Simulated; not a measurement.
# H4S4Li4Sc4O5FK, a composed functional: a self-consistent calculation at fixed positions

Program: an electronic-structure code (development build), plane waves with its own PAW datasets. The cell is a stack of two films. It was generated, and needn't be a real material.

## Input

Lengths are in Å, energies in eV and positions fractional. Keys for the starting density, mixing and convergence are left out.

```yaml
crystal:
  lattice:
    - [8.240833, -0.029396, -0.048241]
    - [0.014674, -4.119307, 0.081189]
    - [-0.063586, -0.214378, 10.732888]
  atoms:
    - { symbol: H, position: [0.338415, 0.182945, 0.451448] }
    - { symbol: H, position: [0.846299, 0.145489, 0.452916] }
    - { symbol: H, position: [0.92166, 0.295081, 0.195573] }
    - { symbol: H, position: [0.385268, 0.052424, 0.18936] }
    - { symbol: S, position: [0.900133, 0.630948, 0.194338] }
    - { symbol: S, position: [0.402161, 0.691873, 0.193095] }
    - { symbol: S, position: [0.156328, 0.150233, 0.466041] }
    - { symbol: S, position: [0.664068, 0.182229, 0.454484] }
    - { symbol: Li, position: [0.641734, 0.663911, 0.053397] }
    - { symbol: Li, position: [0.161008, 0.624113, 0.318914] }
    - { symbol: Li, position: [0.642564, 0.675393, 0.319175] }
    - { symbol: Li, position: [0.147149, 0.645717, 0.057855] }
    - { symbol: Sc, position: [0.835623, 0.630387, 0.868974] }
    - { symbol: Sc, position: [0.810385, 0.149479, 0.640798] }
    - { symbol: O, position: [0.796721, 0.635623, 0.653777] }
    - { symbol: Sc, position: [0.065599, 0.162702, 0.846908] }
    - { symbol: Sc, position: [0.57327, 0.170213, 0.882737] }
    - { symbol: F, position: [0.333149, 0.148392, 0.855554] }
    - { symbol: O, position: [0.087273, 0.14143, 0.658758] }
    - { symbol: O, position: [0.052615, 0.680158, 0.857551] }
    - { symbol: O, position: [0.555229, 0.13726, 0.656646] }
    - { symbol: O, position: [0.549384, 0.658325, 0.875837] }
    - { symbol: K, position: [0.315199, 0.627507, 0.653429] }
kpoints:
  mp_grid: { grid: [3, 5, 2], shift: [0.0, 0.0, 0.5] }
magnetization:
  spin_polarized: false
scf:
  occupations: { method: fermi_dirac }
  lower_state_search: "off"
hamiltonian:
  pseudopotentials: { kind: paw }
  xc: { exchange: { rpbe: 0.35, pbe: 0.65 }, correlation: pbe }
basis:
  ecutwfc: 420
```

## Result

- Free energy: -18247.8101 eV per cell, -793.3830 eV per atom (its zero depends on the PAW datasets)
- Energy extrapolated to zero smearing: -18247.6891 eV per cell
- Valence electrons: 130
- k-points at the start of the run: 15
- Spin: not polarised

Electrons near each atom are the smooth valence density's integral over a sphere (radii in Å: H 0.66, S 1.32, Li 1.40, Sc 1.40, O 0.95, F 0.96, K 1.40). The spheres may overlap, only waves up to 11 Å⁻¹ are summed, and the values aren't ionic charges.

| Atom | Electrons |
|---|---|
| H 1 | 0.63 |
| H 2 | 0.66 |
| H 3 | 0.71 |
| H 4 | 0.63 |
| S 5 | 5.45 |
| S 6 | 5.41 |
| S 7 | 5.31 |
| S 8 | 5.42 |
| Li 9 | 2.94 |
| Li 10 | 2.74 |
| Li 11 | 2.78 |
| Li 12 | 2.59 |
| Sc 13 | 10.19 |
| Sc 14 | 10.07 |
| O 15 | 5.62 |
| Sc 16 | 10.00 |
| Sc 17 | 9.86 |
| F 18 | 6.72 |
| O 19 | 5.58 |
| O 20 | 5.81 |
| O 21 | 5.51 |
| O 22 | 5.66 |
| K 23 | 7.86 |

Long-wave Fourier components of the smooth valence density, as its integral over the cell times exp(-iG·r), in electrons:

| h k l | d, Å | Re | Im |
|---|---|---|---|
| 0 0 1 | 10.726 | 6.06 | 44.4 |
| 1 0 0 | 8.240 | 3.46 | 9.25 |
| 1 0 -1 | 6.573 | 3.65 | -5.16 |
| 1 0 1 | 6.497 | -7.50 | 2.92 |
| 0 0 2 | 5.363 | -14.8 | 11.2 |
| 1 0 -2 | 4.520 | -6.78 | 3.05 |
| 1 0 2 | 4.470 | -1.00 | 1.07 |
| 2 0 0 | 4.120 | 0.09 | -6.05 |
| 0 1 0 | 4.117 | 0.53 | -4.56 |
| 0 1 1 | 3.896 | 6.42 | 21.5 |
| 2 0 -1 | 3.862 | 14.6 | -3.10 |
| 2 0 1 | 3.831 | 18.6 | 1.52 |
| 0 1 -1 | 3.793 | -22.6 | 3.52 |
| 1 1 0 | 3.694 | -5.35 | -2.94 |

This state isn't known to be the ground state.
